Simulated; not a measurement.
# ReO6SrZn, PBE: a self-consistent calculation at fixed positions

Program: an electronic-structure code (development build), plane waves with its own PAW datasets. The cell is a crystal's, with a point defect. It was generated, and needn't be a real material.

## Input

Lengths are in Å, energies in eV and positions fractional. Keys for the starting density, mixing and convergence are left out.

```yaml
crystal:
  lattice:
    - [0.011764, 5.578593, -0.050837]
    - [5.594536, 0.011764, 0.040632]
    - [2.773996, 2.831655, -4.031247]
  atoms:
    - { symbol: Re, position: [0.501289, 0.508748, 0.997694] }
    - { symbol: O, position: [0.265893, 0.277883, 0.498294] }
    - { symbol: O, position: [0.76014, 0.756697, 0.497038] }
    - { symbol: O, position: [0.226424, 0.330106, 0.981813] }
    - { symbol: O, position: [0.269747, 0.758915, 0.04362] }
    - { symbol: O, position: [0.765074, 0.681292, 0.999108] }
    - { symbol: O, position: [0.687143, 0.225679, 0.003816] }
    - { symbol: Sr, position: [0.775408, 0.260897, 0.480618] }
    - { symbol: Zn, position: [0.97203, 0.990386, 0.033009] }
kpoints:
  mp_grid: { grid: [4, 4, 5], shift: [0.0, 0.0, 0.5] }
magnetization:
  spin_polarized: false
scf:
  occupations: { method: fermi_dirac, width: 0.051 }
  lower_state_search: "off"
hamiltonian:
  pseudopotentials: { kind: paw }
  xc: pbe
basis:
  ecutwfc: 420
```

## Result

- Free energy: -21135.3342 eV per cell, -2348.3705 eV per atom (its zero depends on the PAW datasets)
- Energy extrapolated to zero smearing: -21135.2953 eV per cell
- Valence electrons: 73
- k-points at the start of the run: 42
- Spin: not polarised

Electrons near each atom are the smooth valence density's integral over a sphere (radii in Å: Re 1.40, O 0.95, Sr 1.40, Zn 1.40). The spheres may overlap, only waves up to 11 Å⁻¹ are summed, and the values aren't ionic charges.

| Atom | Electrons |
|---|---|
| Re 1 | 14.73 |
| O 2 | 5.56 |
| O 3 | 5.65 |
| O 4 | 5.66 |
| O 5 | 5.63 |
| O 6 | 5.76 |
| O 7 | 5.67 |
| Sr 8 | 8.02 |
| Zn 9 | 11.56 |

Long-wave Fourier components of the smooth valence density, as its integral over the cell times exp(-iG·r), in electrons:

| h k l | d, Å | Re | Im |
|---|---|---|---|
| 0 1 0 | 4.626 | -5.93 | -5.20 |
| 1 0 1 | 4.625 | -3.22 | -6.92 |
| 0 1 1 | 4.563 | -2.56 | 5.16 |
| 1 0 0 | 4.546 | -1.67 | 8.01 |
| 0 0 1 | 4.025 | 23.3 | -3.63 |
| 1 1 1 | 3.959 | 22.6 | -1.53 |
| 1 -1 0 | 3.941 | 21.8 | 2.04 |
| 1 -1 1 | 2.849 | 9.91 | 0.80 |
| 1 1 2 | 2.826 | 9.97 | -1.95 |
| 1 1 0 | 2.819 | 10.9 | 3.57 |
| 0 2 1 | 2.797 | 14.5 | -2.69 |
| 2 0 1 | 2.789 | 13.0 | -2.71 |
| 1 -1 -1 | 2.784 | 9.62 | -0.13 |
| 1 0 2 | 2.436 | -1.44 | 2.46 |

This state isn't known to be the ground state.
